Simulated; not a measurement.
# Ga4La4, PBE: a self-consistent calculation at fixed positions

Program: an electronic-structure code (development build), plane waves with its own PAW datasets. The cell is a known structure type with other elements put in, at an estimated volume. It was generated, and needn't be a real material.

## Input

Lengths are in Å, energies in eV and positions fractional. Keys for the starting density, mixing and convergence are left out.

```yaml
crystal:
  lattice:
    - [4.519128, 0.0, 0.0]
    - [2.259564, -6.822803, 0.0]
    - [0.0, 0.0, -6.68601]
  atoms:
    - { symbol: Ga, position: [0.40206, 0.19588, 0.44428] }
    - { symbol: Ga, position: [0.59794, 0.80412, 0.94428] }
    - { symbol: Ga, position: [0.59794, 0.80412, 0.55572] }
    - { symbol: Ga, position: [0.40206, 0.19588, 0.05572] }
    - { symbol: La, position: [0.04827, 0.90346, 0.25] }
    - { symbol: La, position: [0.95173, 0.09654, 0.75] }
    - { symbol: La, position: [0.22565, 0.5487, 0.75] }
    - { symbol: La, position: [0.77435, 0.4513, 0.25] }
kpoints:
  mp_grid: { grid: [4, 3, 3], shift: [0.0, 0.5, 0.0] }
magnetization:
  spin_polarized: false
scf:
  occupations: { method: fermi_dirac }
  lower_state_search: "off"
hamiltonian:
  pseudopotentials: { kind: paw }
  xc: pbe
basis:
  ecutwfc: 420
```

## Result

- Free energy: -40136.9778 eV per cell, -5017.1222 eV per atom (its zero depends on the PAW datasets)
- Energy extrapolated to zero smearing: -40136.8486 eV per cell
- Valence electrons: 96
- k-points at the start of the run: 14
- Spin: not polarised

Electrons near each atom are the smooth valence density's integral over a sphere (radii in Å: Ga 1.40, La 1.40). The spheres may overlap, only waves up to 11 Å⁻¹ are summed, and the values aren't ionic charges.

| Atom | Electrons |
|---|---|
| Ga 1 | 12.15 |
| Ga 2 | 12.15 |
| Ga 3 | 12.15 |
| Ga 4 | 12.15 |
| La 5 | 8.31 |
| La 6 | 8.31 |
| La 7 | 8.28 |
| La 8 | 8.28 |

Long-wave Fourier components of the smooth valence density, as its integral over the cell times exp(-iG·r), in electrons:

| h k l | d, Å | Re | Im |
|---|---|---|---|
| 0 1 0 | 6.823 | 13.7 | 0.00 |
| 0 1 1 | 4.775 | -10.6 | 0.00 |
| 0 1 -1 | 4.775 | 10.6 | 0.00 |
| 1 0 0 | 4.290 | -20.8 | 0.00 |
| 1 1 0 | 4.290 | -20.8 | 0.00 |
| 1 0 1 | 3.611 | -0.59 | 0.00 |
| 1 0 -1 | 3.611 | 0.59 | 0.00 |
| 1 1 1 | 3.611 | 0.59 | 0.00 |
| 1 1 -1 | 3.611 | -0.59 | 0.00 |
| 0 2 0 | 3.411 | -19.2 | 0.00 |
| 0 0 2 | 3.343 | 10.8 | 0.00 |
| 1 2 0 | 3.206 | 11.9 | 0.00 |
| 1 -1 0 | 3.206 | 11.9 | 0.00 |
| 0 2 1 | 3.039 | 4.51 | 0.00 |

This state isn't known to be the ground state.
